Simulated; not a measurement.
# LaTe2, r2SCAN0: a self-consistent calculation at fixed positions

Program: an electronic-structure code (development build), plane waves with its own PAW datasets. The cell is a known structure type with other elements put in, then strained and with its atoms displaced. It was generated, and needn't be a real material.

## Input

Lengths are in Å, energies in eV and positions fractional. Keys for the starting density, mixing and convergence are left out.

```yaml
crystal:
  lattice:
    - [4.523533, 0.07151, 0.017035]
    - [-2.199837, 3.888928, 0.022906]
    - [0.026707, 0.056886, 7.088444]
  atoms:
    - { symbol: La, position: [0.012967, 0.03437, 0.972224] }
    - { symbol: Te, position: [0.283417, 0.597032, 0.245223] }
    - { symbol: Te, position: [0.740462, 0.39702, 0.726758] }
kpoints:
  mp_grid: { grid: [3, 3, 2], shift: [0, 0, 0] }
magnetization:
  spin_polarized: false
scf:
  occupations: { method: gaussian, width: 0.2721 }
hamiltonian:
  pseudopotentials: { kind: paw }
  xc: r2scan0
basis:
  ecutwfc: 500
```

## Result

The hybrid ran on the mesh above. Its free energy and density were then corrected to a 5×5×3 mesh, by adding the change that an r2SCAN run showed between the two meshes.

- Free energy: -20257.4171 eV per cell, -6752.4724 eV per atom (its zero depends on the PAW datasets)
- Valence electrons: 43
- k-points at the start of the run: 10
- Spin: not polarised

Electrons near each atom are the smooth valence density's integral over a sphere (radii in Å: La 1.40, Te 1.40). The spheres may overlap, only waves up to 11 Å⁻¹ are summed, and the values aren't ionic charges.

| Atom | Electrons |
|---|---|
| La 1 | 8.13 |
| Te 2 | 14.08 |
| Te 3 | 14.15 |

Long-wave Fourier components of the smooth valence density, as the integral over the cell of the density times exp(-iG·r), in electrons:

| h k l | d, Å | Re | Im |
|---|---|---|---|
| 0 0 1 | 7.088 | 6.93 | 1.38 |
| 1 0 0 | 3.972 | 2.66 | -0.21 |
| 0 1 0 | 3.923 | -13.0 | -1.59 |
| 1 -1 0 | 3.865 | -5.20 | 1.76 |
| 0 0 2 | 3.544 | -16.2 | -1.98 |
| 1 0 1 | 3.486 | -15.9 | 0.18 |
| 0 1 1 | 3.455 | 17.9 | 1.17 |
| 1 0 -1 | 3.444 | 25.4 | -4.63 |
| 0 1 -1 | 3.409 | -6.90 | -1.04 |
| 1 -1 -1 | 3.396 | -12.7 | 3.04 |
| 1 -1 1 | 3.391 | 23.3 | 1.32 |
| 1 0 2 | 2.663 | 7.04 | 1.23 |
| 0 1 2 | 2.651 | 15.2 | 2.88 |
| 1 0 -2 | 2.626 | 3.32 | -1.47 |

This state isn't known to be the ground state.
